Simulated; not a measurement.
# Os2B4, a composed functional: a self-consistent calculation at fixed positions

Program: an electronic-structure code (development build), plane waves with its own PAW datasets. The cell matches entry 1510804 of the Crystallography Open Database, at 0.996 times its volume per atom.

## Input

Lengths are in Å, energies in eV and positions fractional. Keys for the starting density, mixing and convergence are left out.

```yaml
crystal:
  lattice:
    - [4.677624, 0.0, 0.0]
    - [0.0, 2.868091, 0.0]
    - [0.0, 0.0, 4.070452]
  atoms:
    - { symbol: Os, position: [0.0, 0.0, 0.1535] }
    - { symbol: Os, position: [0.5, 0.5, 0.8465] }
    - { symbol: B, position: [0.808, 0.0, 0.632] }
    - { symbol: B, position: [0.192, 0.0, 0.632] }
    - { symbol: B, position: [0.308, 0.5, 0.368] }
    - { symbol: B, position: [0.692, 0.5, 0.368] }
kpoints:
  mp_grid: { grid: [3, 4, 3], shift: [0, 0, 0] }
magnetization:
  spin_polarized: false
scf:
  occupations: { method: fermi_dirac }
hamiltonian:
  pseudopotentials: { kind: paw }
  xc:
    exchange: hjs_pbesol
    correlation: pbesol
    exx: { coeff: 0.182, omega: 0.288 }
basis:
  ecutwfc: 420
```

## Result

The hybrid ran on the mesh above. Its free energy and density were then corrected to a 4×6×5 mesh, by adding the change that a PBEsol run showed between the two meshes.

- Free energy: -23169.3347 eV per cell, -3861.5558 eV per atom (its zero depends on the PAW datasets)
- Valence electrons: 44
- k-points at the start of the run: 12
- Spin: not polarised

Electrons near each atom are the smooth valence density's integral over a sphere (radii in Å: Os 1.40, B 1.15). The spheres may overlap, only waves up to 11 Å⁻¹ are summed, and the values aren't ionic charges.

| Atom | Electrons |
|---|---|
| Os 1 | 15.44 |
| Os 2 | 15.44 |
| B 3 | 3.43 |
| B 4 | 3.43 |
| B 5 | 3.43 |
| B 6 | 3.43 |

Long-wave Fourier components of the smooth valence density, as its integral over the cell times exp(-iG·r), in electrons:

| h k l | d, Å | Re | Im |
|---|---|---|---|
| 0 0 1 | 4.071 | 7.87 | 0.00 |
| 1 0 1 | 3.071 | 0.00 | -13.8 |
| 1 0 -1 | 3.071 | 0.00 | 13.8 |
| 1 1 0 | 2.445 | 15.5 | 0.00 |
| 1 -1 0 | 2.445 | 15.5 | 0.00 |
| 0 1 1 | 2.345 | 0.00 | -8.52 |
| 0 1 -1 | 2.345 | 0.00 | 8.52 |
| 2 0 0 | 2.339 | 10.8 | 0.00 |
| 1 1 1 | 2.096 | 5.61 | 0.00 |
| 1 1 -1 | 2.096 | 5.61 | 0.00 |
| 1 -1 1 | 2.096 | 5.61 | 0.00 |
| 1 -1 -1 | 2.096 | 5.61 | 0.00 |
| 0 0 2 | 2.035 | -4.12 | 0.00 |
| 2 0 1 | 2.028 | 6.94 | 0.00 |

This state isn't known to be the ground state.
